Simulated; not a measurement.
# Bi4La2Au2, r2SCAN: a self-consistent calculation at fixed positions

Program: an electronic-structure code (development build), plane waves with its own PAW datasets. The cell is a known structure type with other elements put in, at an estimated volume, with no exact symmetry. It was generated, and needn't be a real material.

## Input

Lengths are in Å, energies in eV and positions fractional. Keys for the starting density, mixing and convergence are left out.

```yaml
crystal:
  lattice:
    - [4.64483468, -0.01891062, -0.02134844]
    - [-0.01891062, 4.60064146, 0.05698025]
    - [-0.04588187, 0.12246583, 9.62737635]
  atoms:
    - { symbol: Bi, position: [0.259826, 0.249811, 0.831621] }
    - { symbol: Bi, position: [0.769027, 0.761842, 0.176867] }
    - { symbol: La, position: [0.752206, 0.756406, 0.763041] }
    - { symbol: La, position: [0.240936, 0.255992, 0.232471] }
    - { symbol: Bi, position: [0.743277, 0.249679, 0.481443] }
    - { symbol: Bi, position: [0.25242, 0.750365, 0.502678] }
    - { symbol: Au, position: [0.728378, 0.24993, 0.015029] }
    - { symbol: Au, position: [0.223259, 0.773386, 0.994331] }
kpoints:
  mp_grid: { grid: [4, 4, 2], shift: [0.5, 0.5, 0.0] }
magnetization:
  spin_polarized: false
scf:
  occupations: { method: fermi_dirac }
  lower_state_search: "off"
hamiltonian:
  pseudopotentials: { kind: paw }
  xc: r2scan
basis:
  ecutwfc: 500
```

## Result

- Free energy: -88505.4909 eV per cell, -11063.1864 eV per atom (its zero depends on the PAW datasets)
- Energy extrapolated to zero smearing: -88505.4532 eV per cell
- Valence electrons: 120
- k-points at the start of the run: 16
- Spin: not polarised

Electrons near each atom are the smooth valence density's integral over a sphere (radii in Å: Bi 1.40, La 1.40, Au 1.40). The spheres may overlap, only waves up to 11 Å⁻¹ are summed, and the values aren't ionic charges.

| Atom | Electrons |
|---|---|
| Bi 1 | 13.05 |
| Bi 2 | 13.06 |
| La 3 | 8.22 |
| La 4 | 8.28 |
| Bi 5 | 12.92 |
| Bi 6 | 12.92 |
| Au 7 | 18.04 |
| Au 8 | 18.05 |

Long-wave Fourier components of the smooth valence density, as its integral over the cell times exp(-iG·r), in electrons:

| h k l | d, Å | Re | Im |
|---|---|---|---|
| 0 0 1 | 9.625 | 23.1 | -2.78 |
| 0 0 2 | 4.812 | 26.7 | 0.71 |
| 1 0 0 | 4.645 | 0.98 | -0.02 |
| 0 1 0 | 4.599 | 3.15 | -0.24 |
| 1 0 -1 | 4.198 | -8.09 | 1.04 |
| 0 1 1 | 4.191 | 5.36 | -0.99 |
| 1 0 1 | 4.168 | 10.8 | -2.23 |
| 0 1 -1 | 4.110 | -0.55 | -0.71 |
| 0 1 2 | 3.367 | 13.3 | -0.82 |
| 1 0 -2 | 3.357 | -14.4 | -0.22 |
| 1 0 2 | 3.327 | 12.8 | -2.07 |
| 0 1 -2 | 3.284 | -10.0 | -0.18 |
| 1 -1 0 | 3.281 | -15.6 | -6.27 |
| 1 1 0 | 3.255 | 16.3 | 4.55 |

This state isn't known to be the ground state.
